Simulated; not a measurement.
# Lu4Br4O4, PBE: a self-consistent calculation at fixed positions

Program: an electronic-structure code (development build), plane waves with its own PAW datasets. The cell is a slab in vacuum. It was generated, and needn't be a real material.

## Input

Lengths are in Å, energies in eV and positions fractional. Keys for the starting density, mixing and convergence are left out.

```yaml
crystal:
  lattice:
    - [3.748882, 0.0, 0.0]
    - [-0.0098, 3.795671, 0.0]
    - [0.0, 0.0, 29.253535]
  atoms:
    - { symbol: Lu, position: [0.729079, 0.670196, 0.259047] }
    - { symbol: Lu, position: [0.710294, 0.610608, 0.546156] }
    - { symbol: Lu, position: [0.251865, 0.203078, 0.18009] }
    - { symbol: Lu, position: [0.223983, 0.123655, 0.463964] }
    - { symbol: Br, position: [0.234863, 0.22744, 0.029182] }
    - { symbol: Br, position: [0.234701, 0.177796, 0.306802] }
    - { symbol: Br, position: [0.748658, 0.735489, 0.125026] }
    - { symbol: Br, position: [0.718757, 0.664543, 0.409914] }
    - { symbol: O, position: [0.240281, 0.691991, 0.219507] }
    - { symbol: O, position: [0.230604, 0.599808, 0.502889] }
    - { symbol: O, position: [0.748011, 0.206968, 0.218974] }
    - { symbol: O, position: [0.72843, 0.119082, 0.505243] }
kpoints:
  mp_grid: { grid: [5, 5, 1], shift: [0.5, 0.5, 0.0] }
magnetization:
  spin_polarized: false
scf:
  occupations: { method: fermi_dirac }
  lower_state_search: "off"
hamiltonian:
  pseudopotentials: { kind: paw }
  xc: pbe
basis:
  ecutwfc: 420
```

## Result

- Free energy: -72351.0223 eV per cell, -6029.2519 eV per atom (its zero depends on the PAW datasets)
- Energy extrapolated to zero smearing: -72350.9351 eV per cell
- Valence electrons: 152
- k-points at the start of the run: 13
- Spin: not polarised

Electrons near each atom are the smooth valence density's integral over a sphere (radii in Å: Lu 1.40, Br 1.40, O 0.95). The spheres may overlap, only waves up to 11 Å⁻¹ are summed, and the values aren't ionic charges.

| Atom | Electrons |
|---|---|
| Lu 1 | 23.07 |
| Lu 2 | 22.89 |
| Lu 3 | 23.01 |
| Lu 4 | 22.99 |
| Br 5 | 5.73 |
| Br 6 | 6.16 |
| Br 7 | 6.10 |
| Br 8 | 6.11 |
| O 9 | 5.78 |
| O 10 | 5.76 |
| O 11 | 5.79 |
| O 12 | 5.75 |

Long-wave Fourier components of the smooth valence density, as the integral over the cell of the density times exp(-iG·r), in electrons:

| h k l | d, Å | Re | Im |
|---|---|---|---|
| 0 0 1 | 29.253 | -45.0 | -73.6 |
| 0 0 2 | 14.627 | 7.44 | -22.4 |
| 0 0 3 | 9.751 | -63.6 | 32.2 |
| 0 0 4 | 7.313 | 56.8 | 16.1 |
| 0 0 5 | 5.851 | -3.00 | -12.4 |
| 0 0 6 | 4.876 | 6.15 | -11.6 |
| 0 0 7 | 4.179 | 4.56 | -0.74 |
| 0 1 0 | 3.796 | -5.61 | -3.37 |
| 0 1 1 | 3.764 | -0.43 | -12.6 |
| 0 1 -1 | 3.764 | 11.2 | -6.60 |
| 1 0 0 | 3.749 | -4.23 | -0.51 |
| 1 0 1 | 3.719 | -4.92 | -10.9 |
| 1 0 -1 | 3.719 | 9.93 | -11.8 |
| 0 1 2 | 3.674 | 2.11 | 1.63 |

This state isn't known to be the ground state.
